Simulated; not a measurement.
# Ag2Dy2S4, PBEsol: a self-consistent calculation at fixed positions

Program: an electronic-structure code (development build), plane waves with its own PAW datasets. The cell is a known structure type with other elements put in, then strained and with its atoms displaced. It was generated, and needn't be a real material.

## Input

Lengths are in Å, energies in eV and positions fractional. Keys for the starting density, mixing and convergence are left out.

```yaml
crystal:
  lattice:
    - [0.067448, 5.485432, 0.020628]
    - [5.182213, 0.067448, 0.132511]
    - [2.478823, 2.753711, -5.723747]
  atoms:
    - { symbol: Ag, position: [0.064782, 0.032022, 0.904949] }
    - { symbol: Ag, position: [0.765395, 0.300935, 0.421505] }
    - { symbol: Dy, position: [0.515446, 0.524886, 0.96313] }
    - { symbol: Dy, position: [0.262581, 0.762586, 0.440701] }
    - { symbol: S, position: [0.230398, 0.241223, 0.541209] }
    - { symbol: S, position: [0.978864, 0.430756, 0.088944] }
    - { symbol: S, position: [0.751306, 0.739771, 0.474608] }
    - { symbol: S, position: [0.489497, 0.996851, 0.004355] }
kpoints:
  mp_grid: { grid: [4, 4, 3], shift: [0.5, 0.0, 0.0] }
magnetization:
  spin_polarized: false
scf:
  occupations: { method: gaussian, width: 0.0399 }
  lower_state_search: "off"
hamiltonian:
  pseudopotentials: { kind: paw }
  xc: pbesol
basis:
  ecutwfc: 420
```

## Result

- Free energy: -39575.3408 eV per cell, -4946.9176 eV per atom (its zero depends on the PAW datasets)
- Energy extrapolated to zero smearing: -39575.2922 eV per cell
- Valence electrons: 102
- k-points at the start of the run: 24
- Spin: not polarised

Electrons near each atom are the smooth valence density's integral over a sphere (radii in Å: Ag 1.40, Dy 1.40, S 1.32). The spheres may overlap, only waves up to 11 Å⁻¹ are summed, and the values aren't ionic charges.

| Atom | Electrons |
|---|---|
| Ag 1 | 18.22 |
| Ag 2 | 18.53 |
| Dy 3 | 17.93 |
| Dy 4 | 18.01 |
| S 5 | 5.63 |
| S 6 | 5.89 |
| S 7 | 5.38 |
| S 8 | 5.46 |

Long-wave Fourier components of the smooth valence density, as its integral over the cell times exp(-iG·r), in electrons:

| h k l | d, Å | Re | Im |
|---|---|---|---|
| 0 0 1 | 5.795 | -0.67 | -3.09 |
| 1 0 0 | 4.970 | -0.68 | -4.80 |
| 1 0 1 | 4.944 | 1.95 | -0.34 |
| 0 1 0 | 4.818 | -3.69 | -1.42 |
| 0 1 1 | 4.639 | 2.43 | 5.61 |
| 1 1 1 | 3.812 | 0.32 | -4.45 |
| 1 -1 0 | 3.718 | 0.20 | -4.31 |
| 1 1 0 | 3.248 | 37.6 | -21.1 |
| 1 -1 1 | 3.175 | 36.2 | 24.7 |
| 0 1 -1 | 3.174 | 0.88 | -9.68 |
| 1 0 -1 | 3.168 | -9.18 | -4.42 |
| 1 0 2 | 3.148 | -8.30 | 0.07 |
| 1 1 2 | 3.125 | 34.6 | 25.5 |
| 1 -1 -1 | 3.085 | 35.2 | -20.8 |

This state isn't known to be the ground state.
